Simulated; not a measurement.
# O2Fe2, PBEsol with spin-orbit coupling: a self-consistent calculation at fixed positions

Program: an electronic-structure code (development build), plane waves with its own PAW datasets. The cell is a known structure type with other elements put in, at an estimated volume. It was generated, and needn't be a real material.

## Input

Lengths are in Å, energies in eV and positions fractional. Keys for the starting density, mixing and convergence are left out.

```yaml
crystal:
  lattice:
    - [2.845813, 0.0, 0.0]
    - [0.0, 2.845813, 0.0]
    - [0.0, 0.0, 5.00373]
  atoms:
    - { symbol: O, position: [0.0, 0.0, 0.25] }
    - { symbol: O, position: [0.0, 0.0, 0.75] }
    - { symbol: Fe, position: [0.5, 0.0, 0.0], spin: 3.22, spin_axis: [0.49732, 0.79717, 0.34233] }
    - { symbol: Fe, position: [0.0, 0.5, 0.5], spin: 3.22, spin_axis: [-0.35281, -0.93301, -0.07087] }
kpoints:
  mp_grid: { grid: [6, 6, 4], shift: [0.0, 0.0, 0.0] }
magnetization:
  noncollinear: true
  spin_orbit: true
scf:
  occupations: { method: gaussian, width: 0.0559 }
hamiltonian:
  pseudopotentials: { kind: paw_fr }
  xc: pbesol
basis:
  ecutwfc: 420
```

## Result

The moments were held by a constraint that the input above leaves out: spin_locking {"lock_directions": true}.

- Free energy: -10018.4573 eV per cell, -2504.6143 eV per atom (its zero depends on the PAW datasets)
- Energy extrapolated to zero smearing: -10018.4538 eV per cell
- Valence electrons: 44
- k-points at the start of the run: 76
- Spin: spinor wavefunctions
- Total spin moment of the cell: about (0.4, -0.3, 0.7) μB

Electrons near each atom are the smooth valence density's integral over a sphere (radii in Å: O 0.95, Fe 1.40). The spheres may overlap, only waves up to 11 Å⁻¹ are summed, and the values aren't ionic charges. The spin moments are the program's own, under a smooth weight round each atom that overlaps its neighbours', so an atom can show some of a neighbour's spin and they needn't add up to the total.

| Atom | Electrons | Spin moment (x, y, z), μB |
|---|---|---|
| O 1 | 5.79 | 0.04, -0.04, 0.08 |
| O 2 | 5.79 | 0.04, -0.04, 0.08 |
| Fe 3 | 16.46 | 1.17, 1.86, 0.81 |
| Fe 4 | 16.46 | -0.82, -2.19, -0.16 |

Long-wave Fourier components of the smooth valence density, as its integral over the cell times exp(-iG·r), in electrons:

| h k l | d, Å | Re | Im |
|---|---|---|---|
| 0 1 0 | 2.846 | 8.40 | 0.00 |
| 1 0 0 | 2.846 | 8.40 | 0.00 |
| 0 0 2 | 2.502 | 12.7 | 0.00 |
| 0 1 1 | 2.474 | 20.1 | 0.00 |
| 0 1 -1 | 2.474 | 20.1 | 0.00 |
| 1 0 1 | 2.474 | -20.1 | 0.00 |
| 1 0 -1 | 2.474 | -20.1 | 0.00 |
| 1 1 0 | 2.012 | -10.8 | 0.00 |
| 1 -1 0 | 2.012 | -10.8 | 0.00 |
| 0 1 2 | 1.879 | -5.55 | 0.00 |
| 0 1 -2 | 1.879 | -5.55 | 0.00 |
| 1 0 2 | 1.879 | -5.55 | 0.00 |
| 1 0 -2 | 1.879 | -5.55 | 0.00 |
| 1 1 2 | 1.568 | -16.7 | 0.00 |
